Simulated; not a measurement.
# Na2Cl, PBE: a self-consistent calculation at fixed positions

Program: an electronic-structure code (development build), plane waves with its own PAW datasets. The cell is a crystal's, with a point defect. It was generated, and needn't be a real material.

## Input

Lengths are in Å, energies in eV and positions fractional. Keys for the starting density, mixing and convergence are left out.

```yaml
crystal:
  lattice:
    - [-2.620882, -0.002393, 2.56665]
    - [2.587506, -0.125765, 2.533274]
    - [-0.123372, 5.355424, -0.128157]
  atoms:
    - { symbol: Na, position: [0.960038, 0.020929, 0.990065] }
    - { symbol: Na, position: [0.504914, 0.483434, 0.495691] }
    - { symbol: Cl, position: [0.00704, 0.022401, 0.496813] }
kpoints:
  mp_grid: { grid: [5, 5, 4], shift: [0.0, 0.0, 0.5] }
magnetization:
  spin_polarized: false
scf:
  occupations: { method: fermi_dirac, width: 0.0196 }
  lower_state_search: "off"
hamiltonian:
  pseudopotentials: { kind: paw }
  xc: pbe
basis:
  ecutwfc: 420
```

## Result

- Free energy: -4055.0540 eV per cell, -1351.6847 eV per atom (its zero depends on the PAW datasets)
- Energy extrapolated to zero smearing: -4055.0534 eV per cell
- Valence electrons: 25
- k-points at the start of the run: 50
- Spin: not polarised

Electrons near each atom are the smooth valence density's integral over a sphere (radii in Å: Na 1.40, Cl 1.28). The spheres may overlap, only waves up to 11 Å⁻¹ are summed, and the values aren't ionic charges.

| Atom | Electrons |
|---|---|
| Na 1 | 8.30 |
| Na 2 | 8.44 |
| Cl 3 | 6.32 |

Long-wave Fourier components of the smooth valence density, as its integral over the cell times exp(-iG·r), in electrons:

| h k l | d, Å | Re | Im |
|---|---|---|---|
| 0 0 1 | 5.346 | -5.64 | 0.17 |
| 1 0 0 | 3.667 | 4.23 | 1.79 |
| 0 1 0 | 3.614 | 4.33 | -2.30 |
| 0 1 -1 | 3.093 | 9.60 | -0.17 |
| 1 0 -1 | 3.028 | 9.57 | 1.09 |
| 1 0 1 | 3.021 | 9.37 | 2.11 |
| 0 1 1 | 2.904 | 9.66 | 0.83 |
| 0 0 2 | 2.673 | 15.6 | 1.25 |
| 1 -1 0 | 2.602 | 14.8 | 1.78 |
| 1 1 0 | 2.547 | 15.0 | 0.69 |
| 1 -1 1 | 2.384 | -2.84 | 2.94 |
| 1 1 -1 | 2.345 | -2.17 | 0.52 |
| 1 -1 -1 | 2.297 | -2.33 | 2.61 |
| 1 1 1 | 2.257 | -2.05 | 0.81 |

This state isn't known to be the ground state.
